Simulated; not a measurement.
# Sb4Ca2F8, r2SCAN: a self-consistent calculation at fixed positions

Program: an electronic-structure code (development build), plane waves with its own PAW datasets. The cell is a known structure type with other elements put in, then strained and with its atoms displaced. It was generated, and needn't be a real material.

## Input

Lengths are in Å, energies in eV and positions fractional. Keys for the starting density, mixing and convergence are left out.

```yaml
crystal:
  lattice:
    - [3.461184, -0.034127, -0.009171]
    - [1.787148, -5.713039, 0.005095]
    - [0.0289, 0.018407, -11.444863]
  atoms:
    - { symbol: Sb, position: [0.333796, 0.28032, 0.927277] }
    - { symbol: Sb, position: [0.617067, 0.738247, 0.438338] }
    - { symbol: Sb, position: [0.607267, 0.748814, 0.08136] }
    - { symbol: Sb, position: [0.364782, 0.282006, 0.575153] }
    - { symbol: Ca, position: [0.107263, 0.777824, 0.74585] }
    - { symbol: Ca, position: [0.902747, 0.225544, 0.246931] }
    - { symbol: F, position: [0.314359, 0.383902, 0.375461] }
    - { symbol: F, position: [0.715463, 0.560332, 0.882464] }
    - { symbol: F, position: [0.696697, 0.582088, 0.62908] }
    - { symbol: F, position: [0.283904, 0.411427, 0.124413] }
    - { symbol: F, position: [0.990868, 0.998577, 0.997836] }
    - { symbol: F, position: [0.988813, 0.007203, 0.50875] }
    - { symbol: F, position: [0.456235, 0.077032, 0.746092] }
    - { symbol: F, position: [0.489944, 0.917769, 0.249832] }
kpoints:
  mp_grid: { grid: [6, 3, 2], shift: [0.5, 0.5, 0.5] }
magnetization:
  spin_polarized: false
scf:
  occupations: { method: fermi_dirac, width: 0.058 }
  lower_state_search: "off"
hamiltonian:
  pseudopotentials: { kind: paw }
  xc: r2scan
basis:
  ecutwfc: 500
```

## Result

- Free energy: -36118.2643 eV per cell, -2579.8760 eV per atom (its zero depends on the PAW datasets)
- Energy extrapolated to zero smearing: -36118.2385 eV per cell
- Valence electrons: 136
- k-points at the start of the run: 18
- Spin: not polarised

Electrons near each atom are the smooth valence density's integral over a sphere (radii in Å: Sb 1.40, Ca 1.40, F 0.96). The spheres may overlap, only waves up to 11 Å⁻¹ are summed, and the values aren't ionic charges.

| Atom | Electrons |
|---|---|
| Sb 1 | 12.87 |
| Sb 2 | 12.90 |
| Sb 3 | 12.94 |
| Sb 4 | 12.89 |
| Ca 5 | 8.34 |
| Ca 6 | 8.38 |
| F 7 | 6.72 |
| F 8 | 6.72 |
| F 9 | 6.74 |
| F 10 | 6.72 |
| F 11 | 6.70 |
| F 12 | 6.70 |
| F 13 | 6.74 |
| F 14 | 6.76 |

Long-wave Fourier components of the smooth valence density, as its integral over the cell times exp(-iG·r), in electrons:

| h k l | d, Å | Re | Im |
|---|---|---|---|
| 0 0 1 | 11.445 | -0.56 | 0.77 |
| 0 0 2 | 5.722 | 14.9 | -3.75 |
| 0 1 0 | 5.695 | -1.12 | -1.79 |
| 0 1 -1 | 5.106 | -3.06 | 1.38 |
| 0 1 1 | 5.092 | 2.48 | -2.27 |
| 0 1 -2 | 4.043 | -7.17 | 1.32 |
| 0 1 2 | 4.030 | -1.09 | -0.57 |
| 0 0 3 | 3.815 | -1.67 | 1.79 |
| 1 1 0 | 3.330 | -20.6 | -3.32 |
| 1 0 0 | 3.293 | -22.2 | -4.45 |
| 1 1 1 | 3.200 | -10.2 | -0.46 |
| 1 1 -1 | 3.194 | 8.32 | -1.53 |
| 0 1 -3 | 3.175 | -32.9 | 0.24 |
| 1 0 1 | 3.170 | 7.17 | 0.49 |

This state isn't known to be the ground state.
